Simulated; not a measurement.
# Ge4Mn4Yb2, r2SCAN +U: a self-consistent calculation at fixed positions

Program: an electronic-structure code (development build), plane waves with its own PAW datasets. The cell is a known structure type with other elements put in, at an estimated volume. It was generated, and needn't be a real material.

## Input

Lengths are in Å, energies in eV and positions fractional. Keys for the starting density, mixing and convergence are left out.

```yaml
crystal:
  lattice:
    - [2.09415076, 3.62717235, 6.70285087]
    - [-2.09415076, 3.62717235, 0.0]
    - [2.09415076, 3.62717235, -6.70285087]
  atoms:
    - { symbol: Ge, position: [0.299375, 0.3334, 0.033925] }
    - { symbol: Ge, position: [0.799375, 0.3334, 0.533925] }
    - { symbol: Ge, position: [0.200625, 0.6666, 0.466075] }
    - { symbol: Ge, position: [0.700625, 0.6666, 0.966075] }
    - { symbol: Mn, position: [0.4878, 0.3334, 0.8455] }
    - { symbol: Mn, position: [0.9878, 0.3334, 0.3455] }
    - { symbol: Mn, position: [0.0122, 0.6666, 0.6545] }
    - { symbol: Mn, position: [0.5122, 0.6666, 0.1545] }
    - { symbol: Yb, position: [0.0, 0.0, 0.0] }
    - { symbol: Yb, position: [0.5, 0.0, 0.5] }
kpoints:
  mp_grid: { grid: [3, 5, 3], shift: [0.5, 0.5, 0.5] }
magnetization:
  spin_polarized: true
scf:
  occupations: { method: fermi_dirac }
hamiltonian:
  pseudopotentials: { kind: paw }
  xc: r2scan
  hubbard:
    projectors: all-electron-ortho-atomic
    sites: [{ species: Yb, l: f, u_eff: 2.17 }]
basis:
  ecutwfc: 500
```

## Result

- Free energy: -60442.3862 eV per cell, -6044.2386 eV per atom (its zero depends on the PAW datasets)
- Energy extrapolated to zero smearing: -60442.2994 eV per cell
- Valence electrons: 164
- k-points at the start of the run: 23
- Spin: collinear
- Total spin moment of the cell: about 15.7 μB

Electrons near each atom are the smooth valence density's integral over a sphere (radii in Å: Ge 1.40, Mn 1.40, Yb 1.40). The spheres may overlap, only waves up to 11 Å⁻¹ are summed, and the values aren't ionic charges. The spin moments are the program's own, from other spheres that don't overlap.

| Atom | Electrons | Spin moment, μB |
|---|---|---|
| Ge 1 | 13.31 | -0.17 |
| Ge 2 | 13.31 | -0.17 |
| Ge 3 | 13.31 | -0.17 |
| Ge 4 | 13.31 | -0.17 |
| Mn 5 | 14.30 | 3.85 |
| Mn 6 | 14.30 | 3.85 |
| Mn 7 | 14.30 | 3.85 |
| Mn 8 | 14.30 | 3.85 |
| Yb 9 | 22.05 | -0.04 |
| Yb 10 | 22.05 | -0.04 |

Long-wave Fourier components of the smooth valence density, as its integral over the cell times exp(-iG·r), in electrons:

| h k l | d, Å | Re | Im |
|---|---|---|---|
| 1 0 -1 | 6.703 | 4.29 | 0.00 |
| 0 1 0 | 3.627 | -8.01 | 0.00 |
| 1 0 1 | 3.627 | -7.95 | 0.00 |
| 1 1 1 | 3.627 | -7.96 | 0.00 |
| 2 0 -2 | 3.351 | -15.1 | 0.00 |
| 1 1 -1 | 3.190 | 43.5 | 0.00 |
| 1 -1 -1 | 3.190 | 55.3 | 0.00 |
| 0 0 2 | 3.190 | 55.3 | 0.00 |
| 2 0 0 | 3.190 | 43.5 | 0.00 |
| 0 1 2 | 3.190 | 43.5 | 0.00 |
| 2 1 0 | 3.190 | 55.3 | 0.00 |
| 2 1 -2 | 2.462 | 24.8 | 0.00 |
| 1 0 -3 | 2.462 | 74.3 | 0.00 |
| 2 -1 -2 | 2.462 | 74.4 | 0.00 |

This state isn't known to be the ground state.
